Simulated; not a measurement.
# O3PbTi, PBE with spin-orbit coupling: a self-consistent calculation at fixed positions

Program: an electronic-structure code (development build), plane waves with its own PAW datasets. The cell is strained, with displaced atoms. It was generated, and needn't be a real material.

## Input

Lengths are in Å, energies in eV and positions fractional. Keys for the starting density, mixing and convergence are left out.

```yaml
crystal:
  lattice:
    - [3.9309349, 0.00748419, 0.01564628]
    - [0.00748419, 3.97581395, 0.01220219]
    - [0.0165717, 0.0129239, 4.13055192]
  atoms:
    - { symbol: O, position: [0.49441388, 0.99945211, 0.62351725] }
    - { symbol: O, position: [0.99966371, 0.48103044, 0.61305446] }
    - { symbol: O, position: [0.49957934, 0.44930431, 0.1370384] }
    - { symbol: Pb, position: [0.99840347, 0.97033238, 0.97241677] }
    - { symbol: Ti, position: [0.48258801, 0.51661784, 0.51674942], spin: 1, spin_axis: [0.00401, 0.00313, 0.99999] }
kpoints:
  mp_grid: { grid: [5, 5, 4], shift: [0.5, 0.5, 0.5] }
magnetization:
  noncollinear: true
  spin_orbit: true
scf:
  occupations: { method: fermi_dirac }
hamiltonian:
  pseudopotentials: { kind: paw_fr }
  xc: pbe
basis:
  ecutwfc: 420
```

## Result

- Free energy: -16150.3397 eV per cell, -3230.0679 eV per atom (its zero depends on the PAW datasets)
- Energy extrapolated to zero smearing: -16150.3397 eV per cell
- Valence electrons: 44
- k-points at the start of the run: 100
- Spin: spinor wavefunctions, with every site's spin moment under 0.01 μB

Electrons near each atom are the smooth valence density's integral over a sphere (radii in Å: O 0.95, Pb 1.40, Ti 1.40). The spheres may overlap, only waves up to 11 Å⁻¹ are summed, and the values aren't ionic charges.

| Atom | Electrons |
|---|---|
| O 1 | 5.69 |
| O 2 | 5.70 |
| O 3 | 5.83 |
| Pb 4 | 11.89 |
| Ti 5 | 12.57 |

Long-wave Fourier components of the smooth valence density, as the integral over the cell of the density times exp(-iG·r), in electrons:

| h k l | d, Å | Re | Im |
|---|---|---|---|
| 0 0 1 | 4.130 | -3.56 | 5.63 |
| 0 1 0 | 3.976 | -4.16 | 0.44 |
| 1 0 0 | 3.931 | -4.28 | -1.03 |
| 0 1 1 | 2.873 | 10.3 | 3.93 |
| 1 0 1 | 2.859 | 11.0 | 4.49 |
| 0 1 -1 | 2.856 | 12.3 | -3.73 |
| 1 0 -1 | 2.836 | 10.6 | -2.62 |
| 1 1 0 | 2.800 | 9.11 | 2.07 |
| 1 -1 0 | 2.790 | 8.96 | -0.71 |
| 1 1 1 | 2.329 | 8.29 | -3.89 |
| 1 -1 1 | 2.313 | 6.24 | -9.21 |
| 1 -1 -1 | 2.311 | 8.31 | 2.95 |
| 1 1 -1 | 2.307 | 6.01 | 8.23 |
| 0 0 2 | 2.065 | 9.14 | -8.98 |

This state isn't known to be the ground state.
